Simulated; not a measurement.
# Fe2Cl2Br2, a composed functional: a self-consistent calculation at fixed positions

Program: an electronic-structure code (development build), plane waves with its own PAW datasets. The cell is a known structure type with other elements put in, at an estimated volume. It was generated, and needn't be a real material.

## Input

Lengths are in Å, energies in eV and positions fractional. Keys for the starting density, mixing and convergence are left out.

```yaml
crystal:
  lattice:
    - [4.300611, 0.0, 0.0]
    - [0.0, 8.773246, 0.0]
    - [0.0, 0.0, 3.784538]
  atoms:
    - { symbol: Fe, position: [0.0, 0.097, 0.5] }
    - { symbol: Fe, position: [0.5, 0.903, 0.0] }
    - { symbol: Cl, position: [0.0, 0.305, 0.0] }
    - { symbol: Cl, position: [0.5, 0.695, 0.5] }
    - { symbol: Br, position: [0.0, 0.917, 0.0] }
    - { symbol: Br, position: [0.5, 0.083, 0.5] }
kpoints:
  mp_grid: { grid: [4, 2, 5], shift: [0.0, 0.0, 0.5] }
magnetization:
  spin_polarized: false
scf:
  occupations: { method: fermi_dirac, width: 0.02 }
  lower_state_search: "off"
hamiltonian:
  pseudopotentials: { kind: paw }
  xc: { exchange: r2scan, correlation: pbe }
basis:
  ecutwfc: 500
```

## Result

- Free energy: -16722.2255 eV per cell, -2787.0376 eV per atom (its zero depends on the PAW datasets)
- Energy extrapolated to zero smearing: -16722.2255 eV per cell
- Valence electrons: 60
- k-points at the start of the run: 18
- Spin: not polarised

Electrons near each atom are the smooth valence density's integral over a sphere (radii in Å: Fe 1.40, Cl 1.28, Br 1.40). The spheres may overlap, only waves up to 11 Å⁻¹ are summed, and the values aren't ionic charges.

| Atom | Electrons |
|---|---|
| Fe 1 | 16.01 |
| Fe 2 | 16.01 |
| Cl 3 | 6.15 |
| Cl 4 | 6.15 |
| Br 5 | 6.61 |
| Br 6 | 6.61 |

Long-wave Fourier components of the smooth valence density, as its integral over the cell times exp(-iG·r), in electrons:

| h k l | d, Å | Re | Im |
|---|---|---|---|
| 0 1 0 | 8.773 | 31.3 | 0.00 |
| 0 2 0 | 4.387 | 6.01 | 0.00 |
| 1 1 0 | 3.862 | 0.00 | -19.4 |
| 1 -1 0 | 3.862 | 0.00 | 19.4 |
| 0 1 1 | 3.475 | 0.00 | 9.53 |
| 0 1 -1 | 3.475 | 0.00 | 9.53 |
| 1 2 0 | 3.071 | 0.00 | -12.2 |
| 1 -2 0 | 3.071 | 0.00 | 12.2 |
| 0 3 0 | 2.924 | 0.31 | 0.00 |
| 0 2 1 | 2.865 | 0.00 | 29.5 |
| 0 2 -1 | 2.865 | 0.00 | 29.5 |
| 1 0 1 | 2.841 | -10.7 | 0.00 |
| 1 0 -1 | 2.841 | -10.7 | 0.00 |
| 1 1 1 | 2.703 | -15.6 | 0.00 |

This state isn't known to be the ground state.
